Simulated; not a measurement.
# Sc2TeN2, PBE: a self-consistent calculation at fixed positions

Program: an electronic-structure code (development build), plane waves with its own PAW datasets. The cell is a known structure type with other elements put in, at an estimated volume. It was generated, and needn't be a real material.

## Input

Lengths are in Å, energies in eV and positions fractional. Keys for the starting density, mixing and convergence are left out.

```yaml
crystal:
  lattice:
    - [0.0, 3.838744, 0.0]
    - [3.838744, 0.0, 0.0]
    - [1.919372, 1.919372, -6.101445]
  atoms:
    - { symbol: Sc, position: [0.344, 0.344, 0.312] }
    - { symbol: Sc, position: [0.656, 0.656, 0.688] }
    - { symbol: Te, position: [0.0, 0.0, 0.0] }
    - { symbol: "N", position: [0.25, 0.75, 0.5] }
    - { symbol: "N", position: [0.75, 0.25, 0.5] }
kpoints:
  mp_grid: { grid: [5, 5, 3], shift: [0.0, 0.0, 0.0] }
magnetization:
  spin_polarized: false
scf:
  occupations: { method: fermi_dirac }
  lower_state_search: "off"
hamiltonian:
  pseudopotentials: { kind: paw }
  xc: pbe
basis:
  ecutwfc: 420
```

## Result

- Free energy: -12023.5281 eV per cell, -2404.7056 eV per atom (its zero depends on the PAW datasets)
- Energy extrapolated to zero smearing: -12023.4692 eV per cell
- Valence electrons: 48
- k-points at the start of the run: 24
- Spin: not polarised

Electrons near each atom are the smooth valence density's integral over a sphere (radii in Å: Sc 1.40, Te 1.40, N 1.02). The spheres may overlap, only waves up to 11 Å⁻¹ are summed, and the values aren't ionic charges.

| Atom | Electrons |
|---|---|
| Sc 1 | 9.62 |
| Sc 2 | 9.62 |
| Te 3 | 14.10 |
| N 4 | 4.67 |
| N 5 | 4.67 |

Long-wave Fourier components of the smooth valence density, as its integral over the cell times exp(-iG·r), in electrons:

| h k l | d, Å | Re | Im |
|---|---|---|---|
| 0 0 1 | 6.101 | -2.63 | 0.00 |
| 0 1 0 | 3.662 | 2.94 | 0.00 |
| 0 1 1 | 3.662 | 2.94 | 0.00 |
| 1 0 0 | 3.662 | 2.94 | 0.00 |
| 1 0 1 | 3.662 | 2.94 | 0.00 |
| 0 0 2 | 3.051 | 7.35 | 0.00 |
| 0 1 2 | 2.792 | 20.4 | 0.00 |
| 0 1 -1 | 2.792 | 20.4 | 0.00 |
| 1 0 2 | 2.792 | 20.4 | 0.00 |
| 1 0 -1 | 2.792 | 20.4 | 0.00 |
| 1 1 1 | 2.714 | 13.7 | 0.00 |
| 1 -1 0 | 2.714 | 13.7 | 0.00 |
| 1 1 0 | 2.480 | 9.36 | 0.00 |
| 1 1 2 | 2.480 | 9.36 | 0.00 |

This state isn't known to be the ground state.
